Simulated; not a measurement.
# Sb2Nb2, a composed functional: a self-consistent calculation at fixed positions

Program: an electronic-structure code (development build), plane waves with its own PAW datasets. The cell is a known structure type with other elements put in, then strained and with its atoms displaced. It was generated, and needn't be a real material.

## Input

Lengths are in Å, energies in eV and positions fractional. Keys for the starting density, mixing and convergence are left out.

```yaml
crystal:
  lattice:
    - [-0.046008, 3.624596, 0.003321]
    - [3.600785, -0.046008, 0.055573]
    - [1.683363, 1.783675, -6.341012]
  atoms:
    - { symbol: Sb, position: [0.363507, 0.440051, 0.156541] }
    - { symbol: Sb, position: [0.160637, 0.5781, 0.68595] }
    - { symbol: Nb, position: [0.976706, 0.027825, 0.98263] }
    - { symbol: Nb, position: [0.653596, 0.276823, 0.509826] }
kpoints:
  mp_grid: { grid: [3, 3, 2], shift: [0, 0, 0] }
magnetization:
  spin_polarized: false
scf:
  occupations: { method: fermi_dirac }
hamiltonian:
  pseudopotentials: { kind: paw }
  xc:
    exchange: pbe
    correlation: pbe
    exx: [{ coeff: 0.217, omega: 0.435 }, { coeff: 0.04 }]
basis:
  ecutwfc: 420
```

## Result

The hybrid ran on the mesh above. Its free energy and density were then corrected to a 5×5×3 mesh, by adding the change that a PBE run showed between the two meshes.

- Free energy: -22082.6277 eV per cell, -5520.6569 eV per atom (its zero depends on the PAW datasets)
- Valence electrons: 56
- k-points at the start of the run: 10
- Spin: not polarised

Electrons near each atom are the smooth valence density's integral over a sphere (radii in Å: Sb 1.40, Nb 1.40). The spheres may overlap, only waves up to 11 Å⁻¹ are summed, and the values aren't ionic charges.

| Atom | Electrons |
|---|---|
| Sb 1 | 13.40 |
| Sb 2 | 13.77 |
| Nb 3 | 11.54 |
| Nb 4 | 11.47 |

Long-wave Fourier components of the smooth valence density, as its integral over the cell times exp(-iG·r), in electrons:

| h k l | d, Å | Re | Im |
|---|---|---|---|
| 0 0 1 | 6.368 | 2.08 | 3.04 |
| 0 1 0 | 3.491 | -11.6 | -8.11 |
| 1 0 0 | 3.488 | 2.02 | -8.40 |
| 1 0 1 | 3.483 | 7.53 | 4.64 |
| 0 1 1 | 3.436 | 0.67 | 2.72 |
| 0 0 2 | 3.184 | 4.09 | -14.6 |
| 0 1 -1 | 2.787 | 11.3 | 1.51 |
| 1 0 -1 | 2.760 | 3.98 | -13.8 |
| 1 0 2 | 2.753 | -8.90 | 16.6 |
| 0 1 2 | 2.705 | 12.0 | 5.32 |
| 1 -1 0 | 2.587 | 1.54 | 5.29 |
| 1 1 1 | 2.522 | 0.95 | -3.22 |
| 1 -1 1 | 2.413 | 13.9 | -5.25 |
| 1 -1 -1 | 2.380 | 14.5 | 16.1 |

This state isn't known to be the ground state.
